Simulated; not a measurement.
# S2ZnCo2, a composed functional: a self-consistent calculation at fixed positions

Program: an electronic-structure code (development build), plane waves with its own PAW datasets. The cell is a crystal's, with a point defect. It was generated, and needn't be a real material.

## Input

Lengths are in Å, energies in eV and positions fractional. Keys for the starting density, mixing and convergence are left out.

```yaml
crystal:
  lattice:
    - [-0.022672, 3.593091, -0.016543]
    - [3.568369, -0.022672, 0.008436]
    - [1.758241, 1.813855, -6.260752]
  atoms:
    - { symbol: S, position: [0.354887, 0.328751, 0.3086] }
    - { symbol: Zn, position: [0.639072, 0.671115, 0.693407] }
    - { symbol: S, position: [0.99071, 0.993643, 0.983232] }
    - { symbol: Co, position: [0.757862, 0.237702, 0.497092] }
    - { symbol: Co, position: [0.258258, 0.715554, 0.508995] }
kpoints:
  mp_grid: { grid: [5, 5, 3], shift: [0.5, 0.5, 0.5] }
magnetization:
  spin_polarized: false
scf:
  occupations: { method: fermi_dirac, width: 0.0278 }
  lower_state_search: "off"
hamiltonian:
  pseudopotentials: { kind: paw }
  xc:
    exchange: { pbe: { weight: 1.0, kappa: 0.876, mu: 0.2018 } }
    correlation: lda
basis:
  ecutwfc: 420
```

## Result

- Free energy: -15472.0702 eV per cell, -3094.4140 eV per atom (its zero depends on the PAW datasets)
- Energy extrapolated to zero smearing: -15472.0615 eV per cell
- Valence electrons: 58
- k-points at the start of the run: 38
- Spin: not polarised

Electrons near each atom are the smooth valence density's integral over a sphere (radii in Å: S 1.32, Zn 1.40, Co 1.39). The spheres may overlap, only waves up to 11 Å⁻¹ are summed, and the values aren't ionic charges.

| Atom | Electrons |
|---|---|
| S 1 | 5.67 |
| Zn 2 | 12.05 |
| S 3 | 4.96 |
| Co 4 | 17.43 |
| Co 5 | 17.40 |

Long-wave Fourier components of the smooth valence density, as its integral over the cell times exp(-iG·r), in electrons:

| h k l | d, Å | Re | Im |
|---|---|---|---|
| 0 0 1 | 6.256 | -32.0 | 6.71 |
| 1 0 1 | 3.462 | -1.88 | -4.72 |
| 1 0 0 | 3.445 | -4.55 | 4.63 |
| 0 1 0 | 3.436 | -4.41 | 5.04 |
| 0 1 1 | 3.427 | -3.93 | -3.84 |
| 0 0 2 | 3.128 | 20.0 | -4.21 |
| 1 0 2 | 2.735 | 10.3 | -0.06 |
| 0 1 -1 | 2.718 | 14.7 | 1.00 |
| 1 0 -1 | 2.710 | 10.9 | 1.87 |
| 0 1 2 | 2.705 | 11.6 | -1.46 |
| 1 -1 0 | 2.548 | -11.4 | 5.79 |
| 1 1 1 | 2.516 | -11.7 | -1.50 |
| 1 -1 1 | 2.368 | 18.1 | 0.32 |
| 1 -1 -1 | 2.352 | 21.4 | -9.69 |

This state isn't known to be the ground state.
